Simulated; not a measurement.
# Co2Si2La, a composed functional: a self-consistent calculation at fixed positions

Program: an electronic-structure code (development build), plane waves with its own PAW datasets. The cell is a known structure type with other elements put in, at an estimated volume. It was generated, and needn't be a real material.

## Input

Lengths are in Å, energies in eV and positions fractional. Keys for the starting density, mixing and convergence are left out.

```yaml
crystal:
  lattice:
    - [0.0, 3.914851, 0.0]
    - [3.914851, 0.0, 0.0]
    - [1.957425, 1.957425, -5.050576]
  atoms:
    - { symbol: Co, position: [0.75, 0.25, 0.5], spin: 3.0 }
    - { symbol: Co, position: [0.25, 0.75, 0.5], spin: 3.0 }
    - { symbol: Si, position: [0.375, 0.375, 0.25] }
    - { symbol: Si, position: [0.625, 0.625, 0.75] }
    - { symbol: La, position: [0.0, 0.0, 0.0] }
kpoints:
  mp_grid: { grid: [5, 5, 4], shift: [0, 0, 0] }
magnetization:
  spin_polarized: true
scf:
  occupations: { method: gaussian, width: 0.0125 }
hamiltonian:
  pseudopotentials: { kind: paw }
  xc: { preset: r2scan0, exx: 0.123 }
basis:
  ecutwfc: 500
```

## Result

- Free energy: -17805.7095 eV per cell, -3561.1419 eV per atom (its zero depends on the PAW datasets)
- Energy extrapolated to zero smearing: -17805.7095 eV per cell
- Valence electrons: 53
- k-points at the start of the run: 33
- Spin: collinear
- Total spin moment of the cell: about 0.0 μB

Electrons near each atom are the smooth valence density's integral over a sphere (radii in Å: Co 1.39, Si 1.40, La 1.40). The spheres may overlap, only waves up to 11 Å⁻¹ are summed, and the values aren't ionic charges. The spin moments are the program's own, from other spheres that don't overlap.

| Atom | Electrons | Spin moment, μB |
|---|---|---|
| Co 1 | 16.94 | 1.56 |
| Co 2 | 16.94 | -1.56 |
| Si 3 | 3.81 | 0.00 |
| Si 4 | 3.81 | 0.00 |
| La 5 | 8.38 | 0.00 |

Long-wave Fourier components of the smooth valence density, as its integral over the cell times exp(-iG·r), in electrons:

| h k l | d, Å | Re | Im |
|---|---|---|---|
| 0 0 1 | 5.051 | -22.9 | 0.00 |
| 0 1 0 | 3.650 | 2.97 | 0.00 |
| 0 1 1 | 3.650 | 2.97 | 0.00 |
| 1 0 0 | 3.650 | 2.97 | 0.00 |
| 1 0 1 | 3.650 | 2.97 | 0.00 |
| 1 1 1 | 2.768 | -19.1 | 0.00 |
| 1 -1 0 | 2.768 | -19.1 | 0.00 |
| 0 1 2 | 2.553 | 3.73 | 0.00 |
| 0 1 -1 | 2.553 | 3.74 | 0.00 |
| 1 0 2 | 2.553 | 3.73 | 0.00 |
| 1 0 -1 | 2.553 | 3.74 | 0.00 |
| 0 0 2 | 2.525 | 24.3 | 0.00 |
| 1 1 2 | 2.428 | 24.7 | 0.00 |
| 1 -1 1 | 2.428 | 24.7 | 0.00 |

This state isn't known to be the ground state.
